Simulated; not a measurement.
# Cs2Br2B2F8, a composed functional: a self-consistent calculation at fixed positions

Program: an electronic-structure code (development build), plane waves with its own PAW datasets. The cell is a known structure type with other elements put in, then strained and with its atoms displaced. It was generated, and needn't be a real material.

## Input

Lengths are in Å, energies in eV and positions fractional. Keys for the starting density, mixing and convergence are left out.

```yaml
crystal:
  lattice:
    - [5.574553, 0.003899, 0.00079]
    - [0.006975, 9.951504, 0.006989]
    - [0.000716, 0.003538, 5.049885]
  atoms:
    - { symbol: Cs, position: [0.997739, 0.703401, 0.990234] }
    - { symbol: Cs, position: [0.497461, 0.297197, 0.480828] }
    - { symbol: Br, position: [0.504062, 0.51585, 0.981447] }
    - { symbol: Br, position: [0.993283, 0.482784, 0.473359] }
    - { symbol: B, position: [0.497597, 0.867413, 0.398483] }
    - { symbol: B, position: [0.000303, 0.128624, 0.90821] }
    - { symbol: F, position: [0.498596, 0.856953, 0.108703] }
    - { symbol: F, position: [0.999184, 0.146007, 0.60346] }
    - { symbol: F, position: [0.273342, 0.797267, 0.476255] }
    - { symbol: F, position: [0.224062, 0.200953, 0.963926] }
    - { symbol: F, position: [0.727595, 0.801009, 0.471693] }
    - { symbol: F, position: [0.78468, 0.202613, 0.965041] }
    - { symbol: F, position: [0.507154, 0.007296, 0.472511] }
    - { symbol: F, position: [0.999156, 0.991143, 0.976183] }
kpoints:
  mp_grid: { grid: [3, 2, 4], shift: [0.0, 0.5, 0.5] }
magnetization:
  spin_polarized: false
scf:
  occupations: { method: fermi_dirac }
  lower_state_search: "off"
hamiltonian:
  pseudopotentials: { kind: paw }
  xc: { exchange: r2scan, correlation: pbe }
basis:
  ecutwfc: 500
```

## Result

- Free energy: -23757.4304 eV per cell, -1696.9593 eV per atom (its zero depends on the PAW datasets)
- Energy extrapolated to zero smearing: -23757.2344 eV per cell
- Valence electrons: 94
- k-points at the start of the run: 12
- Spin: not polarised

Electrons near each atom are the smooth valence density's integral over a sphere (radii in Å: Cs 1.40, Br 1.40, B 1.15, F 0.96). The spheres may overlap, only waves up to 11 Å⁻¹ are summed, and the values aren't ionic charges.

| Atom | Electrons |
|---|---|
| Cs 1 | 6.72 |
| Cs 2 | 6.72 |
| Br 3 | 5.87 |
| Br 4 | 5.86 |
| B 5 | 4.86 |
| B 6 | 4.99 |
| F 7 | 6.80 |
| F 8 | 6.74 |
| F 9 | 6.80 |
| F 10 | 6.81 |
| F 11 | 6.80 |
| F 12 | 6.83 |
| F 13 | 6.82 |
| F 14 | 6.84 |

Long-wave Fourier components of the smooth valence density, as its integral over the cell times exp(-iG·r), in electrons:

| h k l | d, Å | Re | Im |
|---|---|---|---|
| 0 1 0 | 9.951 | 16.9 | -0.03 |
| 1 0 0 | 5.574 | 0.60 | 0.57 |
| 0 0 1 | 5.050 | -0.14 | -0.25 |
| 0 2 0 | 4.976 | -11.5 | 0.43 |
| 1 1 0 | 4.866 | 0.06 | -6.47 |
| 1 -1 0 | 4.861 | 0.19 | 6.51 |
| 0 1 1 | 4.506 | 11.1 | -6.11 |
| 0 1 -1 | 4.501 | -11.2 | -6.49 |
| 1 0 1 | 3.743 | 9.66 | 11.2 |
| 1 0 -1 | 3.742 | 9.24 | -11.7 |
| 1 2 0 | 3.715 | -0.86 | -18.0 |
| 1 -2 0 | 3.709 | -0.47 | 19.4 |
| 0 2 1 | 3.547 | 11.9 | -12.0 |
| 0 2 -1 | 3.542 | -11.3 | -10.4 |

This state isn't known to be the ground state.
